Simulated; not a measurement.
# Cu4CdYbHf2Zn4, PBE: a self-consistent calculation at fixed positions

Program: an electronic-structure code (development build), plane waves with its own PAW datasets. The cell is a stack of two films. It was generated, and needn't be a real material.

## Input

Lengths are in Å, energies in eV and positions fractional. Keys for the starting density, mixing and convergence are left out.

```yaml
crystal:
  lattice:
    - [5.160327, -0.031728, -0.054114]
    - [2.607641, -4.438346, -0.002319]
    - [-0.096802, -0.051098, 9.25154]
  atoms:
    - { symbol: Cu, position: [0.8194, 0.641562, 0.084869] }
    - { symbol: Cu, position: [0.317212, 0.650431, 0.081855] }
    - { symbol: Cu, position: [0.819251, 0.149077, 0.077862] }
    - { symbol: Cu, position: [0.976748, 0.8237, 0.297928] }
    - { symbol: Cd, position: [0.642735, 0.477511, 0.352402] }
    - { symbol: Yb, position: [0.324501, 0.140915, 0.241073] }
    - { symbol: Hf, position: [0.673754, 0.304518, 0.73306] }
    - { symbol: Hf, position: [0.996632, 0.644102, 0.84296] }
    - { symbol: Zn, position: [0.163518, 0.801934, 0.554975] }
    - { symbol: Zn, position: [0.171639, 0.306524, 0.555814] }
    - { symbol: Zn, position: [0.34589, 0.96099, 0.785211] }
    - { symbol: Zn, position: [0.656629, 0.816423, 0.554328] }
kpoints:
  mp_grid: { grid: [4, 4, 2], shift: [0.5, 0.5, 0.5] }
magnetization:
  spin_polarized: false
scf:
  occupations: { method: fermi_dirac }
  lower_state_search: "off"
hamiltonian:
  pseudopotentials: { kind: paw }
  xc: pbe
basis:
  ecutwfc: 420
```

## Result

- Free energy: -93268.7331 eV per cell, -7772.3944 eV per atom (its zero depends on the PAW datasets)
- Energy extrapolated to zero smearing: -93268.5557 eV per cell
- Valence electrons: 220
- k-points at the start of the run: 16
- Spin: not polarised

Electrons near each atom are the smooth valence density's integral over a sphere (radii in Å: Cu 1.40, Cd 1.40, Yb 1.40, Hf 1.40, Zn 1.40). The spheres may overlap, only waves up to 11 Å⁻¹ are summed, and the values aren't ionic charges.

| Atom | Electrons |
|---|---|
| Cu 1 | 18.73 |
| Cu 2 | 18.60 |
| Cu 3 | 18.52 |
| Cu 4 | 18.57 |
| Cd 5 | 18.83 |
| Yb 6 | 22.07 |
| Hf 7 | 23.83 |
| Hf 8 | 23.97 |
| Zn 9 | 11.48 |
| Zn 10 | 11.44 |
| Zn 11 | 11.37 |
| Zn 12 | 11.52 |

Long-wave Fourier components of the smooth valence density, as its integral over the cell times exp(-iG·r), in electrons:

| h k l | d, Å | Re | Im |
|---|---|---|---|
| 0 0 1 | 9.250 | 13.7 | -14.6 |
| 0 0 2 | 4.625 | -27.3 | -19.6 |
| 1 1 0 | 4.481 | 8.44 | 12.0 |
| 1 0 0 | 4.432 | 14.7 | 14.6 |
| 0 1 0 | 4.422 | -13.3 | 18.8 |
| 1 1 -1 | 4.053 | 7.64 | 11.4 |
| 1 0 -1 | 4.035 | 19.0 | 7.07 |
| 1 1 1 | 4.013 | 0.40 | 11.0 |
| 0 1 1 | 4.007 | -3.67 | 1.95 |
| 0 1 -1 | 3.972 | -12.8 | 17.7 |
| 1 0 1 | 3.961 | 8.72 | 9.84 |
| 1 0 -2 | 3.239 | 10.8 | -7.08 |
| 1 1 -2 | 3.239 | 8.27 | 2.76 |
| 0 1 2 | 3.214 | -20.4 | 13.5 |

This state isn't known to be the ground state.
